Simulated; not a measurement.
# CoN2C2S2, r2SCAN +U: a self-consistent calculation at fixed positions

Program: an electronic-structure code (development build), plane waves with its own PAW datasets. The cell is a slab in vacuum. It was generated, and needn't be a real material.

## Input

Lengths are in Å, energies in eV and positions fractional. Keys for the starting density, mixing and convergence are left out.

```yaml
crystal:
  lattice:
    - [9.58711, 0.0, 0.0]
    - [-0.824577, 3.677103, 0.0]
    - [0.0, 0.0, 19.95755691]
  atoms:
    - { symbol: Co, position: [0.08109, 0.948292, 0.44416737], spin: 3.0 }
    - { symbol: "N", position: [0.86151, 0.836448, 0.42590383], spin: 0.0 }
    - { symbol: "N", position: [0.296381, 0.056632, 0.46138571], spin: 0.0 }
    - { symbol: C, position: [0.188966, 0.491675, 0.57409617], spin: 0.0 }
    - { symbol: C, position: [0.410804, 0.102165, 0.48802196], spin: 0.0 }
    - { symbol: S, position: [0.039596, 0.418682, 0.53225408], spin: 0.0 }
    - { symbol: S, position: [0.557648, 0.181171, 0.52909783], spin: 0.0 }
kpoints:
  mp_grid: { grid: [2, 5, 1], shift: [0.5, 0.0, 0.0] }
magnetization:
  spin_polarized: true
scf:
  occupations: { method: fermi_dirac }
hamiltonian:
  pseudopotentials: { kind: paw }
  xc: r2scan
  hubbard:
    projectors: all-electron-ortho-atomic
    sites: [{ species: Co, l: d, u_eff: 6.93 }]
efield:
  axis: 3
  dipole_correction: true
  amplitude: 0.293
basis:
  ecutwfc: 500
```

## Result

- Free energy: -8204.4219 eV per cell, -1172.0603 eV per atom (its zero depends on the PAW datasets)
- Energy extrapolated to zero smearing: -8204.3888 eV per cell
- Valence electrons: 47
- k-points at the start of the run: 5
- Spin: collinear
- Total spin moment of the cell: about 1.2 μB

Electrons near each atom are the smooth valence density's integral over a sphere (radii in Å: Co 1.39, N 1.02, C 1.06, S 1.32). The spheres may overlap, only waves up to 11 Å⁻¹ are summed, and the values aren't ionic charges. The spin moments are the program's own, from other spheres that don't overlap.

| Atom | Electrons | Spin moment, μB |
|---|---|---|
| Co 1 | 16.00 | 2.59 |
| N 2 | 4.25 | -1.64 |
| N 3 | 5.33 | 0.02 |
| C 4 | 3.46 | 0.16 |
| C 5 | 4.78 | 0.00 |
| S 6 | 5.65 | -0.02 |
| S 7 | 5.61 | 0.02 |

Eigenvalues of the Hubbard occupation matrices (spin up; spin down):

- Co 1 3d: 0.98 0.99 0.99 1.00 1.00; 0.03 0.03 0.13 0.99 1.00

Long-wave Fourier components of the smooth valence density, as its integral over the cell times exp(-iG·r), in electrons:

| h k l | d, Å | Re | Im |
|---|---|---|---|
| 0 0 1 | 19.958 | -44.0 | -5.50 |
| 0 0 2 | 9.979 | 35.9 | 10.1 |
| 1 0 0 | 9.355 | 14.0 | -13.6 |
| 1 0 1 | 8.470 | -13.3 | 8.03 |
| 1 0 -1 | 8.470 | -11.8 | 17.8 |
| 1 0 2 | 6.825 | 10.6 | -2.05 |
| 1 0 -2 | 6.825 | 6.96 | -19.8 |
| 0 0 3 | 6.652 | -24.4 | -13.1 |
| 1 0 3 | 5.421 | -6.90 | -3.27 |
| 1 0 -3 | 5.421 | -0.13 | 19.3 |
| 0 0 4 | 4.989 | 12.1 | 14.2 |
| 2 0 0 | 4.677 | 9.13 | -9.89 |
| 2 0 1 | 4.554 | -8.60 | 8.12 |
| 2 0 -1 | 4.554 | -9.10 | 10.5 |

This state isn't known to be the ground state.
